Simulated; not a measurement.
# Ir2Cr6, PBE: a self-consistent calculation at fixed positions

Program: an electronic-structure code (development build), plane waves with its own PAW datasets. The cell matches entry 1524369 of the Crystallography Open Database, at 1.005 times its volume per atom.

## Input

Lengths are in Å, energies in eV and positions fractional. Keys for the starting density, mixing and convergence are left out.

```yaml
crystal:
  lattice:
    - [4.693359, 0.0, 0.0]
    - [0.0, 4.693359, 0.0]
    - [0.0, 0.0, 4.693359]
  atoms:
    - { symbol: Ir, position: [0.0, 0.0, 0.0] }
    - { symbol: Ir, position: [0.5, 0.5, 0.5] }
    - { symbol: Cr, position: [0.25, 0.0, 0.5] }
    - { symbol: Cr, position: [0.5, 0.75, 0.0] }
    - { symbol: Cr, position: [0.75, 0.0, 0.5] }
    - { symbol: Cr, position: [0.5, 0.25, 0.0] }
    - { symbol: Cr, position: [0.0, 0.5, 0.75] }
    - { symbol: Cr, position: [0.0, 0.5, 0.25] }
kpoints:
  mp_grid: { grid: [4, 4, 4], shift: [0.0, 0.0, 0.0] }
magnetization:
  spin_polarized: false
scf:
  occupations: { method: fermi_dirac }
  lower_state_search: "off"
hamiltonian:
  pseudopotentials: { kind: paw }
  xc: pbe
basis:
  ecutwfc: 420
```

## Result

- Free energy: -44137.5980 eV per cell, -5517.1997 eV per atom (its zero depends on the PAW datasets)
- Energy extrapolated to zero smearing: -44137.3754 eV per cell
- Valence electrons: 118
- k-points at the start of the run: 10
- Spin: not polarised

Electrons near each atom are the smooth valence density's integral over a sphere (radii in Å: Ir 1.40, Cr 1.40). The spheres may overlap, only waves up to 11 Å⁻¹ are summed, and the values aren't ionic charges.

| Atom | Electrons |
|---|---|
| Ir 1 | 16.26 |
| Ir 2 | 16.26 |
| Cr 3 | 13.80 |
| Cr 4 | 13.80 |
| Cr 5 | 13.80 |
| Cr 6 | 13.80 |
| Cr 7 | 13.80 |
| Cr 8 | 13.80 |

Long-wave Fourier components of the smooth valence density, as its integral over the cell times exp(-iG·r), in electrons:

| h k l | d, Å | Re | Im |
|---|---|---|---|
| 0 1 1 | 3.319 | 1.71 | 0.00 |
| 0 1 -1 | 3.319 | 1.71 | 0.00 |
| 1 0 1 | 3.319 | 1.71 | 0.00 |
| 1 0 -1 | 3.319 | 1.71 | 0.00 |
| 1 1 0 | 3.319 | 1.71 | 0.00 |
| 1 -1 0 | 3.319 | 1.71 | 0.00 |
| 0 0 2 | 2.347 | 30.3 | 0.00 |
| 0 2 0 | 2.347 | 30.3 | 0.00 |
| 2 0 0 | 2.347 | 30.3 | 0.00 |
| 0 1 2 | 2.099 | 27.5 | 0.00 |
| 0 1 -2 | 2.099 | 27.5 | 0.00 |
| 0 2 1 | 2.099 | -27.5 | 0.00 |
| 0 2 -1 | 2.099 | -27.5 | 0.00 |
| 1 0 2 | 2.099 | -27.5 | 0.00 |

This state isn't known to be the ground state.
